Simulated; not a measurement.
# TbO2, PBE +U with spin-orbit coupling: a self-consistent calculation at fixed positions

Program: an electronic-structure code (development build), plane waves with its own PAW datasets. The cell is a known structure type with other elements put in, at an estimated volume. It was generated, and needn't be a real material.

## Input

Lengths are in Å, energies in eV and positions fractional. Keys for the starting density, mixing and convergence are left out.

```yaml
crystal:
  lattice:
    - [0.0, 2.59244499, 2.59244499]
    - [2.59244499, 0.0, 2.59244499]
    - [2.59244499, 2.59244499, 0.0]
  atoms:
    - { symbol: Tb, position: [0.0, 0.0, 0.0] }
    - { symbol: O, position: [0.25, 0.25, 0.25] }
    - { symbol: O, position: [0.75, 0.75, 0.75] }
kpoints:
  mp_grid: { grid: [6, 6, 6], shift: [0.0, 0.0, 0.0] }
magnetization:
  noncollinear: true
  spin_orbit: true
scf:
  occupations: { method: fermi_dirac }
hamiltonian:
  pseudopotentials: { kind: paw_fr }
  xc: pbe
  hubbard:
    projectors: all-electron-ortho-atomic
    sites: [{ species: Tb, l: f, u_eff: 6.47 }]
basis:
  ecutwfc: 420
```

## Result

- Free energy: -11086.4620 eV per cell, -3695.4873 eV per atom (its zero depends on the PAW datasets)
- Energy extrapolated to zero smearing: -11086.3995 eV per cell
- Valence electrons: 31
- k-points at the start of the run: 112 (the crystal's symmetry wasn't imposed)
- Spin: spinor wavefunctions, with every site's spin moment under 0.01 μB

Electrons near each atom are the smooth valence density's integral over a sphere (radii in Å: Tb 1.40, O 0.95). The spheres may overlap, only waves up to 11 Å⁻¹ are summed, and the values aren't ionic charges.

| Atom | Electrons |
|---|---|
| Tb 1 | 17.14 |
| O 2 | 5.69 |
| O 3 | 5.69 |

Eigenvalues of the Hubbard occupation matrices (spin and orbital together):

- Tb 1 4f: 0.01 0.01 0.02 0.02 0.04 0.04 0.98 0.98 0.99 0.99 0.99 0.99 1.00 1.00

Long-wave Fourier components of the smooth valence density, as its integral over the cell times exp(-iG·r), in electrons:

| h k l | d, Å | Re | Im |
|---|---|---|---|
| 0 0 1 | 2.994 | 11.6 | 0.00 |
| 0 1 0 | 2.994 | 11.6 | 0.00 |
| 1 0 0 | 2.994 | 11.6 | 0.00 |
| 1 1 1 | 2.994 | 11.6 | 0.00 |
| 0 1 1 | 2.592 | 2.09 | 0.00 |
| 1 0 1 | 2.592 | 2.09 | 0.00 |
| 1 1 0 | 2.592 | 2.09 | 0.00 |
| 0 1 -1 | 1.833 | 12.0 | 0.00 |
| 1 0 -1 | 1.833 | 12.0 | 0.00 |
| 1 1 2 | 1.833 | 12.0 | 0.00 |
| 1 2 1 | 1.833 | 12.0 | 0.00 |
| 1 -1 0 | 1.833 | 12.0 | 0.00 |
| 2 1 1 | 1.833 | 12.0 | 0.00 |
| 0 1 2 | 1.563 | 5.00 | 0.00 |

A later search on this cell and these settings reached a state 1760 meV per atom lower, so the state above isn't the ground state. An open f shell has many self-consistent states, and a run often ends in a higher one.
